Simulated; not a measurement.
# O10Zr2C2, a composed functional: a self-consistent calculation at fixed positions

Program: an electronic-structure code (development build), plane waves with its own PAW datasets. The cell is a known structure type with other elements put in, at an estimated volume. It was generated, and needn't be a real material.

## Input

Lengths are in Å, energies in eV and positions fractional. Keys for the starting density, mixing and convergence are left out.

```yaml
crystal:
  lattice:
    - [4.609349, 0.0, 0.0]
    - [0.0, 8.757287, 0.0]
    - [0.0, 0.0, 4.087051]
  atoms:
    - { symbol: O, position: [0.021, 0.25, 0.75] }
    - { symbol: O, position: [0.479, 0.25, 0.75] }
    - { symbol: O, position: [0.521, 0.75, 0.25] }
    - { symbol: O, position: [0.979, 0.75, 0.25] }
    - { symbol: O, position: [0.25, 0.96, 0.75] }
    - { symbol: O, position: [0.25, 0.54, 0.75] }
    - { symbol: O, position: [0.75, 0.04, 0.25] }
    - { symbol: O, position: [0.75, 0.46, 0.25] }
    - { symbol: Zr, position: [0.25, 0.75, 0.75] }
    - { symbol: Zr, position: [0.75, 0.25, 0.25] }
    - { symbol: O, position: [0.25, 0.25, 0.303] }
    - { symbol: O, position: [0.75, 0.75, 0.697] }
    - { symbol: C, position: [0.25, 0.25, 0.601] }
    - { symbol: C, position: [0.75, 0.75, 0.399] }
kpoints:
  mp_grid: { grid: [4, 2, 5], shift: [0.5, 0.5, 0.5] }
magnetization:
  spin_polarized: false
scf:
  occupations: { method: cold, width: 0.0348 }
  lower_state_search: "off"
hamiltonian:
  pseudopotentials: { kind: paw }
  xc:
    exchange: { pbe: { weight: 1.0, kappa: 0.542, mu: 0.1248 } }
    correlation: lyp
basis:
  ecutwfc: 420
```

## Result

- Free energy: -14319.3063 eV per cell, -1022.8076 eV per atom (its zero depends on the PAW datasets)
- Energy extrapolated to zero smearing: -14319.3060 eV per cell
- Valence electrons: 92
- k-points at the start of the run: 6
- Spin: not polarised

Electrons near each atom are the smooth valence density's integral over a sphere (radii in Å: O 0.95, Zr 1.40, C 1.06). The spheres may overlap, only waves up to 11 Å⁻¹ are summed, and the values aren't ionic charges.

| Atom | Electrons |
|---|---|
| O 1 | 6.05 |
| O 2 | 6.05 |
| O 3 | 6.05 |
| O 4 | 6.05 |
| O 5 | 5.47 |
| O 6 | 5.47 |
| O 7 | 5.47 |
| O 8 | 5.47 |
| Zr 9 | 10.67 |
| Zr 10 | 10.67 |
| O 11 | 6.09 |
| O 12 | 6.09 |
| C 13 | 6.88 |
| C 14 | 6.88 |

Long-wave Fourier components of the smooth valence density, as its integral over the cell times exp(-iG·r), in electrons:

| h k l | d, Å | Re | Im |
|---|---|---|---|
| 0 2 0 | 4.379 | -34.5 | 0.00 |
| 0 0 1 | 4.087 | -7.57 | 0.00 |
| 1 1 0 | 4.079 | 2.32 | 0.00 |
| 1 -1 0 | 4.079 | -2.32 | 0.00 |
| 0 1 1 | 3.704 | -5.94 | 0.00 |
| 0 1 -1 | 3.704 | 5.94 | 0.00 |
| 1 0 1 | 3.058 | 25.7 | 0.00 |
| 1 0 -1 | 3.058 | -25.7 | 0.00 |
| 0 2 1 | 2.988 | 6.22 | 0.00 |
| 0 2 -1 | 2.988 | 6.22 | 0.00 |
| 1 1 1 | 2.887 | 5.84 | 0.00 |
| 1 1 -1 | 2.887 | 5.84 | 0.00 |
| 1 -1 1 | 2.887 | -5.84 | 0.00 |
| 1 -1 -1 | 2.887 | -5.84 | 0.00 |

This state isn't known to be the ground state.
